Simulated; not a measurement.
# BaCo2As2, PBE: a self-consistent calculation at fixed positions

Program: an electronic-structure code (development build), plane waves with its own PAW datasets. The cell is a known structure type with other elements put in, at an estimated volume. It was generated, and needn't be a real material.

## Input

Lengths are in Å, energies in eV and positions fractional. Keys for the starting density, mixing and convergence are left out.

```yaml
crystal:
  lattice:
    - [-2.762418, 2.74308, 0.0]
    - [0.0, 2.74308, 6.376901]
    - [2.762418, 2.74308, 0.0]
  atoms:
    - { symbol: Ba, position: [0.0, 0.0, 0.0] }
    - { symbol: Co, position: [0.75, 0.5, 0.25] }
    - { symbol: Co, position: [0.25, 0.5, 0.75] }
    - { symbol: As, position: [0.64583, 0.70834, 0.64583] }
    - { symbol: As, position: [0.35417, 0.29166, 0.35417] }
kpoints:
  mp_grid: { grid: [5, 3, 5], shift: [0.0, 0.0, 0.0] }
magnetization:
  spin_polarized: false
scf:
  occupations: { method: fermi_dirac }
  lower_state_search: "off"
hamiltonian:
  pseudopotentials: { kind: paw }
  xc: pbe
basis:
  ecutwfc: 420
```

## Result

- Free energy: -25917.2178 eV per cell, -5183.4436 eV per atom (its zero depends on the PAW datasets)
- Energy extrapolated to zero smearing: -25917.1406 eV per cell
- Valence electrons: 74
- k-points at the start of the run: 24
- Spin: not polarised

Electrons near each atom are the smooth valence density's integral over a sphere (radii in Å: Ba 1.40, Co 1.39, As 1.40). The spheres may overlap, only waves up to 11 Å⁻¹ are summed, and the values aren't ionic charges.

| Atom | Electrons |
|---|---|
| Ba 1 | 7.47 |
| Co 2 | 16.90 |
| Co 3 | 16.90 |
| As 4 | 14.39 |
| As 5 | 14.39 |

Long-wave Fourier components of the smooth valence density, as its integral over the cell times exp(-iG·r), in electrons:

| h k l | d, Å | Re | Im |
|---|---|---|---|
| 0 1 0 | 6.377 | -31.0 | 0.00 |
| 0 0 1 | 3.723 | -9.11 | 0.00 |
| 0 1 1 | 3.723 | -9.11 | 0.00 |
| 1 0 0 | 3.723 | -9.11 | 0.00 |
| 1 1 0 | 3.723 | -9.11 | 0.00 |
| 0 2 0 | 3.188 | 11.5 | 0.00 |
| 0 1 -1 | 2.871 | 21.1 | 0.00 |
| 0 2 1 | 2.871 | 21.1 | 0.00 |
| 1 2 0 | 2.871 | 21.1 | 0.00 |
| 1 -1 0 | 2.871 | 21.1 | 0.00 |
| 1 0 -1 | 2.762 | -2.17 | 0.00 |
| 1 1 1 | 2.743 | -2.22 | 0.00 |
| 1 1 -1 | 2.535 | 20.7 | 0.00 |
| 1 -1 -1 | 2.535 | 20.7 | 0.00 |

This state isn't known to be the ground state.
